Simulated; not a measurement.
# Fe3O7ClPb4, a composed functional: a self-consistent calculation at fixed positions

Program: an electronic-structure code (development build), plane waves with its own PAW datasets. The cell is a crystal's, with a point defect. It was generated, and needn't be a real material.

## Input

Lengths are in Å, energies in eV and positions fractional. Keys for the starting density, mixing and convergence are left out.

```yaml
crystal:
  lattice:
    - [4.079438, 0.049724, -0.034933]
    - [0.049724, 3.760374, 0.00766]
    - [-0.136593, 0.029951, 14.989126]
  atoms:
    - { symbol: Fe, position: [0.998992, 0.006268, 0.491766] }
    - { symbol: O, position: [0.002653, 0.512502, 0.49415] }
    - { symbol: O, position: [0.492171, 0.011572, 0.50707] }
    - { symbol: Cl, position: [0.990761, 0.995705, 0.000194] }
    - { symbol: Pb, position: [0.473995, 0.513174, 0.098555] }
    - { symbol: Pb, position: [0.47584, 0.499836, 0.876114] }
    - { symbol: Pb, position: [0.52229, 0.514132, 0.382998] }
    - { symbol: Pb, position: [0.471689, 0.541335, 0.617423] }
    - { symbol: Fe, position: [0.03341, 0.014019, 0.239234] }
    - { symbol: Fe, position: [0.975047, 0.981495, 0.754949] }
    - { symbol: O, position: [0.092911, 0.961668, 0.364082] }
    - { symbol: O, position: [0.012898, 0.451265, 0.215445] }
    - { symbol: O, position: [0.503882, 0.938575, 0.203039] }
    - { symbol: O, position: [0.015404, 0.517834, 0.780964] }
    - { symbol: O, position: [0.509816, 0.007573, 0.776931] }
kpoints:
  mp_grid: { grid: [5, 5, 2], shift: [0.5, 0.0, 0.5] }
magnetization:
  spin_polarized: false
scf:
  occupations: { method: fermi_dirac, width: 0.1327 }
  lower_state_search: "off"
hamiltonian:
  pseudopotentials: { kind: paw }
  xc: { exchange: rpbe, correlation: none }
basis:
  ecutwfc: 420
```

## Result

- Free energy: -65485.1656 eV per cell, -4365.6777 eV per atom (its zero depends on the PAW datasets)
- Energy extrapolated to zero smearing: -65484.7068 eV per cell
- Valence electrons: 153
- k-points at the start of the run: 25
- Spin: not polarised

Electrons near each atom are the smooth valence density's integral over a sphere (radii in Å: Fe 1.40, O 0.95, Cl 1.28, Pb 1.40). The spheres may overlap, only waves up to 11 Å⁻¹ are summed, and the values aren't ionic charges.

| Atom | Electrons |
|---|---|
| Fe 1 | 16.33 |
| O 2 | 5.71 |
| O 3 | 5.65 |
| Cl 4 | 6.25 |
| Pb 5 | 11.88 |
| Pb 6 | 11.92 |
| Pb 7 | 11.83 |
| Pb 8 | 11.84 |
| Fe 9 | 16.50 |
| Fe 10 | 16.09 |
| O 11 | 5.65 |
| O 12 | 5.71 |
| O 13 | 5.60 |
| O 14 | 5.69 |
| O 15 | 5.64 |

Long-wave Fourier components of the smooth valence density, as its integral over the cell times exp(-iG·r), in electrons:

| h k l | d, Å | Re | Im |
|---|---|---|---|
| 0 0 1 | 14.987 | -17.4 | -3.35 |
| 0 0 2 | 7.494 | -12.1 | 5.18 |
| 0 0 3 | 4.996 | -29.2 | -9.35 |
| 1 0 0 | 4.078 | 9.98 | -7.27 |
| 1 0 -1 | 3.953 | -5.63 | 5.47 |
| 1 0 1 | 3.917 | -15.2 | -5.08 |
| 0 1 0 | 3.760 | 11.3 | 5.72 |
| 0 0 4 | 3.747 | 25.5 | -0.44 |
| 0 1 1 | 3.650 | -12.7 | -6.08 |
| 0 1 -1 | 3.643 | -8.22 | 2.86 |
| 1 0 -2 | 3.609 | -12.4 | -4.75 |
| 1 0 2 | 3.555 | -13.5 | 6.52 |
| 0 1 2 | 3.366 | -11.6 | 1.81 |
| 0 1 -2 | 3.354 | -13.4 | -3.50 |

This state isn't known to be the ground state.
